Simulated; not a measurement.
# Li6Hg2, a composed functional: a self-consistent calculation at fixed positions

Program: an electronic-structure code (development build), plane waves with its own PAW datasets. The cell is a slab in vacuum. It was generated, and needn't be a real material.

## Input

Lengths are in Å, energies in eV and positions fractional. Keys for the starting density, mixing and convergence are left out.

```yaml
crystal:
  lattice:
    - [6.602114, 0.0, 0.0]
    - [-0.132947, -4.597345, 0.0]
    - [0.0, 0.0, 16.555864]
  atoms:
    - { symbol: Li, position: [0.496067, 0.73038, 0.086494] }
    - { symbol: Li, position: [0.996685, 0.242424, 0.222176] }
    - { symbol: Li, position: [0.974365, 0.724045, 0.068168] }
    - { symbol: Li, position: [0.512474, 0.221298, 0.220215] }
    - { symbol: Hg, position: [0.24818, 0.243149, 0.076084] }
    - { symbol: Hg, position: [0.781259, 0.732867, 0.205882] }
    - { symbol: Li, position: [0.73484, 0.244112, 0.063868] }
    - { symbol: Li, position: [0.269512, 0.720181, 0.209753] }
kpoints:
  mp_grid: { grid: [3, 4, 1], shift: [0.5, 0.0, 0.0] }
magnetization:
  spin_polarized: false
scf:
  occupations: { method: fermi_dirac }
  lower_state_search: "off"
hamiltonian:
  pseudopotentials: { kind: paw }
  xc: { exchange: r2scan, correlation: pbe }
basis:
  ecutwfc: 500
```

## Result

- Free energy: -28881.7969 eV per cell, -3610.2246 eV per atom (its zero depends on the PAW datasets)
- Energy extrapolated to zero smearing: -28881.7022 eV per cell
- Valence electrons: 58
- k-points at the start of the run: 7
- Spin: not polarised

Electrons near each atom are the smooth valence density's integral over a sphere (radii in Å: Li 1.40, Hg 1.40). The spheres may overlap, only waves up to 11 Å⁻¹ are summed, and the values aren't ionic charges.

| Atom | Electrons |
|---|---|
| Li 1 | 2.64 |
| Li 2 | 2.57 |
| Li 3 | 2.58 |
| Li 4 | 2.51 |
| Hg 5 | 18.56 |
| Hg 6 | 18.60 |
| Li 7 | 2.45 |
| Li 8 | 2.49 |

Long-wave Fourier components of the smooth valence density, as its integral over the cell times exp(-iG·r), in electrons:

| h k l | d, Å | Re | Im |
|---|---|---|---|
| 0 0 1 | 16.556 | 32.5 | -40.4 |
| 0 0 2 | 8.278 | -7.67 | -34.9 |
| 1 0 0 | 6.599 | 3.15 | 0.29 |
| 1 0 1 | 6.130 | 8.48 | -11.8 |
| 1 0 -1 | 6.130 | -6.73 | -6.21 |
| 0 0 3 | 5.519 | -13.5 | -6.68 |
| 1 0 2 | 5.160 | -6.40 | -21.4 |
| 1 0 -2 | 5.160 | 1.94 | -19.0 |
| 0 1 0 | 4.597 | -1.53 | 0.00 |
| 0 1 1 | 4.430 | 6.61 | -6.71 |
| 0 1 -1 | 4.430 | -7.34 | -9.74 |
| 1 0 3 | 4.234 | -23.3 | -9.17 |
| 1 0 -3 | 4.234 | 20.7 | -13.3 |
| 0 0 4 | 4.139 | 4.19 | -1.93 |

This state isn't known to be the ground state.
